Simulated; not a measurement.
# Lu3OsGa2Fe3, r2SCAN: a self-consistent calculation at fixed positions

Program: an electronic-structure code (development build), plane waves with its own PAW datasets. The cell is a slab in vacuum. It was generated, and needn't be a real material.

## Input

Lengths are in Å, energies in eV and positions fractional. Keys for the starting density, mixing and convergence are left out.

```yaml
crystal:
  lattice:
    - [6.678838, 0.0, 0.0]
    - [3.326975, -5.866696, 0.0]
    - [0.0, 0.0, 19.18388514]
  atoms:
    - { symbol: Lu, position: [0.449644, 0.592094, 0.44308022] }
    - { symbol: Lu, position: [0.993564, 0.442996, 0.45508292] }
    - { symbol: Lu, position: [0.594262, 0.985522, 0.4479401] }
    - { symbol: Os, position: [0.980959, 0.987092, 0.45422641] }
    - { symbol: Ga, position: [0.321089, 0.317824, 0.54741579] }
    - { symbol: Ga, position: [0.668171, 0.682167, 0.55369221] }
    - { symbol: Fe, position: [0.76813, 0.225863, 0.54847243] }
    - { symbol: Fe, position: [0.015974, 0.730896, 0.54742073] }
    - { symbol: Fe, position: [0.275178, 0.968483, 0.55691978] }
kpoints:
  mp_grid: { grid: [3, 3, 1], shift: [0.5, 0.5, 0.0] }
magnetization:
  spin_polarized: false
scf:
  occupations: { method: fermi_dirac, width: 0.0391 }
  lower_state_search: "off"
hamiltonian:
  pseudopotentials: { kind: paw }
  xc: r2scan
efield:
  axis: 3
  dipole_correction: true
basis:
  ecutwfc: 500
```

## Result

- Free energy: -76654.8853 eV per cell, -8517.2095 eV per atom (its zero depends on the PAW datasets)
- Energy extrapolated to zero smearing: -76654.8393 eV per cell
- Valence electrons: 165
- k-points at the start of the run: 5
- Spin: not polarised

Electrons near each atom are the smooth valence density's integral over a sphere (radii in Å: Lu 1.40, Os 1.40, Ga 1.40, Fe 1.40). The spheres may overlap, only waves up to 11 Å⁻¹ are summed, and the values aren't ionic charges.

| Atom | Electrons |
|---|---|
| Lu 1 | 22.82 |
| Lu 2 | 22.96 |
| Lu 3 | 23.01 |
| Os 4 | 14.83 |
| Ga 5 | 12.15 |
| Ga 6 | 12.23 |
| Fe 7 | 15.42 |
| Fe 8 | 15.64 |
| Fe 9 | 15.40 |

Long-wave Fourier components of the smooth valence density, as its integral over the cell times exp(-iG·r), in electrons:

| h k l | d, Å | Re | Im |
|---|---|---|---|
| 0 0 1 | 19.184 | -155 | -4.90 |
| 0 0 2 | 9.592 | 127 | 8.68 |
| 0 0 3 | 6.395 | -86.7 | -10.7 |
| 0 1 0 | 5.867 | 1.53 | 10.5 |
| 1 0 0 | 5.810 | -0.54 | 6.34 |
| 1 1 0 | 5.799 | -4.64 | -0.88 |
| 0 1 1 | 5.610 | 0.43 | -6.20 |
| 0 1 -1 | 5.610 | -2.99 | -12.8 |
| 1 0 1 | 5.560 | 2.93 | -2.50 |
| 1 0 -1 | 5.560 | -3.36 | -9.76 |
| 1 1 1 | 5.551 | 5.64 | 1.02 |
| 1 1 -1 | 5.551 | 3.74 | -0.06 |
| 0 1 2 | 5.005 | -2.48 | 0.68 |
| 0 1 -2 | 5.005 | 3.68 | 12.7 |

This state isn't known to be the ground state.
